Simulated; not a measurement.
# Pr2Al2Si2, PBE: a self-consistent calculation at fixed positions

Program: an electronic-structure code (development build), plane waves with its own PAW datasets. The cell is a known structure type with other elements put in, then strained and with its atoms displaced. It was generated, and needn't be a real material.

## Input

Lengths are in Å, energies in eV and positions fractional. Keys for the starting density, mixing and convergence are left out.

```yaml
crystal:
  lattice:
    - [0.011559, 4.250183, -0.00438]
    - [4.26296, 0.011559, 0.023416]
    - [2.096958, 2.13841, -7.350781]
  atoms:
    - { symbol: Pr, position: [0.565051, 0.567901, 0.832497] }
    - { symbol: Pr, position: [0.378816, 0.830319, 0.338225] }
    - { symbol: Al, position: [0.117472, 0.176317, 0.659007] }
    - { symbol: Al, position: [0.911587, 0.380997, 0.18225] }
    - { symbol: Si, position: [0.978451, 0.975013, 0.016908] }
    - { symbol: Si, position: [0.771651, 0.246708, 0.493878] }
kpoints:
  mp_grid: { grid: [5, 5, 3], shift: [0.0, 0.5, 0.5] }
magnetization:
  spin_polarized: false
scf:
  occupations: { method: fermi_dirac }
  lower_state_search: "off"
hamiltonian:
  pseudopotentials: { kind: paw }
  xc: pbe
basis:
  ecutwfc: 420
```

## Result

- Free energy: -16217.6779 eV per cell, -2702.9463 eV per atom (its zero depends on the PAW datasets)
- Energy extrapolated to zero smearing: -16217.2278 eV per cell
- Valence electrons: 40
- k-points at the start of the run: 38
- Spin: not polarised

Electrons near each atom are the smooth valence density's integral over a sphere (radii in Å: Pr 1.40, Al 1.40, Si 1.40). The spheres may overlap, only waves up to 11 Å⁻¹ are summed, and the values aren't ionic charges.

| Atom | Electrons |
|---|---|
| Pr 1 | 10.38 |
| Pr 2 | 10.43 |
| Al 3 | 2.31 |
| Al 4 | 2.38 |
| Si 5 | 3.36 |
| Si 6 | 3.56 |

Long-wave Fourier components of the smooth valence density, as its integral over the cell times exp(-iG·r), in electrons:

| h k l | d, Å | Re | Im |
|---|---|---|---|
| 0 0 1 | 7.360 | -0.68 | -0.45 |
| 0 1 0 | 4.107 | -1.68 | 6.52 |
| 1 0 1 | 4.086 | -4.90 | 1.61 |
| 0 1 1 | 4.082 | -1.14 | -7.87 |
| 1 0 0 | 4.081 | -8.70 | -0.17 |
| 0 0 2 | 3.680 | -4.46 | 10.6 |
| 0 1 -1 | 3.236 | -5.77 | 6.95 |
| 1 0 2 | 3.216 | 7.16 | -7.88 |
| 1 0 -1 | 3.209 | 5.41 | 3.91 |
| 0 1 2 | 3.201 | -4.57 | -6.48 |
| 1 1 1 | 3.018 | 0.05 | 3.25 |
| 1 -1 0 | 3.002 | 0.19 | 2.26 |
| 1 1 0 | 2.799 | 6.15 | -9.03 |
| 1 -1 1 | 2.788 | 7.47 | 7.83 |

This state isn't known to be the ground state.
